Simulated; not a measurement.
# AlAs2S6K2, r2SCAN: a self-consistent calculation at fixed positions

Program: an electronic-structure code (development build), plane waves with its own PAW datasets. The cell is a known structure type with other elements put in, at an estimated volume. It was generated, and needn't be a real material.

## Input

Lengths are in Å, energies in eV and positions fractional. Keys for the starting density, mixing and convergence are left out.

```yaml
crystal:
  lattice:
    - [3.341577, 5.787779, 0.0]
    - [-3.341577, 5.787779, 0.0]
    - [0.0, 0.0, 7.167701]
  atoms:
    - { symbol: Al, position: [0.0, 0.0, 0.0] }
    - { symbol: As, position: [0.3333, 0.3334, 0.0665] }
    - { symbol: As, position: [0.6667, 0.6666, 0.9335] }
    - { symbol: S, position: [0.1163, 0.2205, 0.2262] }
    - { symbol: S, position: [0.6632, 0.1163, 0.2262] }
    - { symbol: S, position: [0.2205, 0.6632, 0.2262] }
    - { symbol: S, position: [0.8837, 0.7795, 0.7738] }
    - { symbol: S, position: [0.3368, 0.8837, 0.7738] }
    - { symbol: S, position: [0.7795, 0.3368, 0.7738] }
    - { symbol: K, position: [0.3333, 0.3334, 0.6033] }
    - { symbol: K, position: [0.6667, 0.6666, 0.3967] }
kpoints:
  mp_grid: { grid: [3, 3, 3], shift: [0.0, 0.0, 0.5] }
magnetization:
  spin_polarized: false
scf:
  occupations: { method: fermi_dirac }
  lower_state_search: "off"
hamiltonian:
  pseudopotentials: { kind: paw }
  xc: r2scan
basis:
  ecutwfc: 500
```

## Result

- Free energy: -18797.8769 eV per cell, -1708.8979 eV per atom (its zero depends on the PAW datasets)
- Energy extrapolated to zero smearing: -18797.7877 eV per cell
- Valence electrons: 87
- k-points at the start of the run: 14
- Spin: not polarised

Electrons near each atom are the smooth valence density's integral over a sphere (radii in Å: Al 1.40, As 1.40, S 1.32, K 1.40). The spheres may overlap, only waves up to 11 Å⁻¹ are summed, and the values aren't ionic charges.

| Atom | Electrons |
|---|---|
| Al 1 | 1.84 |
| As 2 | 14.19 |
| As 3 | 14.19 |
| S 4 | 5.32 |
| S 5 | 5.32 |
| S 6 | 5.32 |
| S 7 | 5.32 |
| S 8 | 5.32 |
| S 9 | 5.32 |
| K 10 | 7.83 |
| K 11 | 7.83 |

Long-wave Fourier components of the smooth valence density, as its integral over the cell times exp(-iG·r), in electrons:

| h k l | d, Å | Re | Im |
|---|---|---|---|
| 0 0 1 | 7.168 | 19.4 | 0.00 |
| 0 1 0 | 5.788 | -14.7 | 0.00 |
| 1 0 0 | 5.788 | -14.7 | 0.00 |
| 1 1 0 | 5.788 | -14.7 | 0.00 |
| 0 1 1 | 4.503 | -12.2 | 0.00 |
| 0 1 -1 | 4.503 | 4.07 | 0.00 |
| 1 0 1 | 4.503 | -12.2 | 0.00 |
| 1 0 -1 | 4.503 | 4.07 | 0.00 |
| 1 1 1 | 4.503 | 4.07 | 0.00 |
| 1 1 -1 | 4.503 | -12.2 | 0.00 |
| 0 0 2 | 3.584 | -0.76 | 0.00 |
| 1 -1 0 | 3.342 | 25.9 | 0.00 |
| 1 2 0 | 3.342 | 25.9 | 0.00 |
| 2 1 0 | 3.342 | 25.9 | 0.00 |

This state isn't known to be the ground state.
